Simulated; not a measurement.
# NSSeCl6Sb, HSE06: a self-consistent calculation at fixed positions

Program: an electronic-structure code (development build), plane waves with its own PAW datasets. The cell is a crystal's, with a point defect. It was generated, and needn't be a real material.

## Input

Lengths are in Å, energies in eV and positions fractional. Keys for the starting density, mixing and convergence are left out.

```yaml
crystal:
  lattice:
    - [0.010306, -0.024124, 7.119519]
    - [4.739932, -4.221598, 3.580145]
    - [4.614848, 4.087782, -3.56659]
  atoms:
    - { symbol: "N", position: [0.998378, 0.498845, 0.49872] }
    - { symbol: S, position: [0.177532, 0.320205, 0.676309] }
    - { symbol: Se, position: [0.804464, 0.69377, 0.309152] }
    - { symbol: Cl, position: [0.294361, 0.702047, 0.297182] }
    - { symbol: Cl, position: [0.694955, 0.310192, 0.704829] }
    - { symbol: Sb, position: [0.99689, 0.997168, 0.000885] }
    - { symbol: Cl, position: [0.240307, 0.179279, 0.181129] }
    - { symbol: Cl, position: [0.239599, 0.817312, 0.821218] }
    - { symbol: Cl, position: [0.755885, 0.175005, 0.177888] }
    - { symbol: Cl, position: [0.757684, 0.821947, 0.826105] }
kpoints:
  mp_grid: { grid: [2, 2, 2], shift: [0, 0, 0] }
magnetization:
  spin_polarized: false
scf:
  occupations: { method: fermi_dirac }
hamiltonian:
  pseudopotentials: { kind: paw }
  xc: hse06
basis:
  ecutwfc: 420
```

## Result

The hybrid ran on the mesh above. Its free energy and density were then corrected to a 4×3×3 mesh, by adding the change that a PBE run showed between the two meshes.

- Free energy: -19728.7595 eV per cell, -1972.8759 eV per atom (its zero depends on the PAW datasets)
- Valence electrons: 84
- k-points at the start of the run: 8
- Spin: not polarised

Electrons near each atom are the smooth valence density's integral over a sphere (radii in Å: N 1.02, S 1.32, Se 1.40, Cl 1.28, Sb 1.40). The spheres may overlap, only waves up to 11 Å⁻¹ are summed, and the values aren't ionic charges.

| Atom | Electrons |
|---|---|
| N 1 | 5.43 |
| S 2 | 5.91 |
| Se 3 | 15.51 |
| Cl 4 | 6.19 |
| Cl 5 | 6.17 |
| Sb 6 | 13.06 |
| Cl 7 | 6.20 |
| Cl 8 | 6.20 |
| Cl 9 | 6.22 |
| Cl 10 | 6.22 |

Long-wave Fourier components of the smooth valence density, as its integral over the cell times exp(-iG·r), in electrons:

| h k l | d, Å | Re | Im |
|---|---|---|---|
| 0 1 0 | 6.289 | 7.59 | 9.46 |
| 0 0 1 | 6.116 | 7.85 | -9.16 |
| 1 1 0 | 5.672 | 1.57 | 0.48 |
| 1 0 -1 | 5.657 | 1.55 | 0.57 |
| 1 1 -1 | 5.417 | 21.2 | -8.19 |
| 1 0 0 | 5.381 | 20.7 | 9.13 |
| 0 1 1 | 4.676 | 30.1 | -0.43 |
| 0 1 -1 | 4.141 | 14.3 | -4.58 |
| 1 2 0 | 3.576 | 15.3 | -7.02 |
| 2 1 -1 | 3.560 | 19.6 | 0.79 |
| 1 -1 -1 | 3.558 | 14.9 | 8.50 |
| 1 0 -2 | 3.504 | 16.5 | -7.60 |
| 1 1 1 | 3.502 | 16.0 | 9.07 |
| 1 2 -1 | 3.381 | 9.95 | 6.52 |

This state isn't known to be the ground state.
